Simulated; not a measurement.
# HfNi, HSE06: a self-consistent calculation at fixed positions

Program: an electronic-structure code (development build), plane waves with its own PAW datasets. The cell is a known structure type with other elements put in, then strained and with its atoms displaced. It was generated, and needn't be a real material.

## Input

Lengths are in Å, energies in eV and positions fractional. Keys for the starting density, mixing and convergence are left out.

```yaml
crystal:
  lattice:
    - [3.18362, -0.003381, -0.026846]
    - [-0.003381, 3.170366, -0.038953]
    - [-0.026846, -0.038953, 3.164205]
  atoms:
    - { symbol: Hf, position: [0.986953, 0.030079, 0.020828], spin: 0.0 }
    - { symbol: Ni, position: [0.573318, 0.562802, 0.490435], spin: 2.0 }
kpoints:
  mp_grid: { grid: [6, 6, 6], shift: [0, 0, 0] }
magnetization:
  spin_polarized: true
scf:
  occupations: { method: fermi_dirac, width: 0.0541 }
hamiltonian:
  pseudopotentials: { kind: paw }
  xc: hse06
basis:
  ecutwfc: 420
```

## Result

- Free energy: -21559.7683 eV per cell, -10779.8841 eV per atom (its zero depends on the PAW datasets)
- Energy extrapolated to zero smearing: -21559.7637 eV per cell
- Valence electrons: 44
- k-points at the start of the run: 112
- Spin: collinear, with every site's spin moment under 0.01 μB

Electrons near each atom are the smooth valence density's integral over a sphere (radii in Å: Hf 1.40, Ni 1.38). The spheres may overlap, only waves up to 11 Å⁻¹ are summed, and the values aren't ionic charges.

| Atom | Electrons |
|---|---|
| Hf 1 | 24.02 |
| Ni 2 | 18.03 |

Long-wave Fourier components of the smooth valence density, as its integral over the cell times exp(-iG·r), in electrons:

| h k l | d, Å | Re | Im |
|---|---|---|---|
| 1 0 0 | 3.183 | 5.32 | 7.80 |
| 0 1 0 | 3.170 | 4.64 | 2.06 |
| 0 0 1 | 3.163 | 3.73 | -3.20 |
| 0 1 -1 | 2.267 | 24.2 | -5.90 |
| 1 0 -1 | 2.263 | 23.5 | -2.85 |
| 1 -1 0 | 2.249 | 24.7 | 2.91 |
| 1 1 0 | 2.243 | 21.1 | -10.1 |
| 1 0 1 | 2.225 | 24.1 | -5.12 |
| 0 1 1 | 2.212 | 23.5 | -7.98 |
| 1 1 -1 | 1.856 | 5.19 | 7.98 |
| 1 -1 1 | 1.838 | 1.20 | 1.59 |
| 1 -1 -1 | 1.828 | 0.49 | 5.46 |
| 1 1 1 | 1.805 | 3.75 | 4.25 |
| 2 0 0 | 1.592 | 13.7 | -5.27 |

This state isn't known to be the ground state.
